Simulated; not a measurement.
# PtNaK4O8, PBE: a self-consistent calculation at fixed positions

Program: an electronic-structure code (development build), plane waves with its own PAW datasets. The cell is a known structure type with other elements put in, at an estimated volume. It was generated, and needn't be a real material.

## Input

Lengths are in Å, energies in eV and positions fractional. Keys for the starting density, mixing and convergence are left out.

```yaml
crystal:
  lattice:
    - [0.0, 5.932223, 0.0]
    - [5.932223, 0.0, 0.0]
    - [2.966111, 2.966111, -7.6871]
  atoms:
    - { symbol: Pt, position: [0.0, 0.0, 0.0] }
    - { symbol: Na, position: [0.5, 0.5, 0.0] }
    - { symbol: K, position: [0.6178, 0.1178, 0.7644] }
    - { symbol: K, position: [0.1178, 0.6178, 0.7644] }
    - { symbol: K, position: [0.3822, 0.8822, 0.2356] }
    - { symbol: K, position: [0.8822, 0.3822, 0.2356] }
    - { symbol: O, position: [0.35, 0.35, 0.3] }
    - { symbol: O, position: [0.65, 0.65, 0.7] }
    - { symbol: O, position: [0.257, 0.257, 0.486] }
    - { symbol: O, position: [0.743, 0.743, 0.514] }
    - { symbol: O, position: [0.235, 0.235, 0.0] }
    - { symbol: O, position: [0.235, 0.765, 0.0] }
    - { symbol: O, position: [0.765, 0.765, 0.0] }
    - { symbol: O, position: [0.765, 0.235, 0.0] }
kpoints:
  mp_grid: { grid: [3, 3, 3], shift: [0.0, 0.0, 0.5] }
magnetization:
  spin_polarized: false
scf:
  occupations: { method: fermi_dirac }
  lower_state_search: "off"
hamiltonian:
  pseudopotentials: { kind: paw }
  xc: pbe
basis:
  ecutwfc: 420
```

## Result

- Free energy: -24692.7015 eV per cell, -1763.7644 eV per atom (its zero depends on the PAW datasets)
- Energy extrapolated to zero smearing: -24692.3882 eV per cell
- Valence electrons: 111
- k-points at the start of the run: 6
- Spin: not polarised

Electrons near each atom are the smooth valence density's integral over a sphere (radii in Å: Pt 1.40, Na 1.40, K 1.40, O 0.95). The spheres may overlap, only waves up to 11 Å⁻¹ are summed, and the values aren't ionic charges.

| Atom | Electrons |
|---|---|
| Pt 1 | 17.27 |
| Na 2 | 8.62 |
| K 3 | 7.85 |
| K 4 | 7.85 |
| K 5 | 7.85 |
| K 6 | 7.85 |
| O 7 | 5.57 |
| O 8 | 5.57 |
| O 9 | 5.52 |
| O 10 | 5.52 |
| O 11 | 5.56 |
| O 12 | 5.56 |
| O 13 | 5.56 |
| O 14 | 5.56 |

Long-wave Fourier components of the smooth valence density, as its integral over the cell times exp(-iG·r), in electrons:

| h k l | d, Å | Re | Im |
|---|---|---|---|
| 0 0 1 | 7.687 | 36.2 | 0.00 |
| 0 1 0 | 5.535 | 2.25 | 0.00 |
| 0 1 1 | 5.535 | 2.25 | 0.00 |
| 1 0 0 | 5.535 | 2.25 | 0.00 |
| 1 0 1 | 5.535 | 2.25 | 0.00 |
| 1 1 1 | 4.195 | 16.0 | 0.00 |
| 1 -1 0 | 4.195 | 16.0 | 0.00 |
| 0 1 -1 | 3.878 | 18.1 | 0.00 |
| 1 0 -1 | 3.878 | 18.1 | 0.00 |
| 0 1 2 | 3.878 | 18.1 | 0.00 |
| 1 0 2 | 3.878 | 18.1 | 0.00 |
| 0 0 2 | 3.844 | 18.1 | 0.00 |
| 1 1 2 | 3.682 | 4.92 | 0.00 |
| 1 1 0 | 3.682 | 4.92 | 0.00 |

This state isn't known to be the ground state.
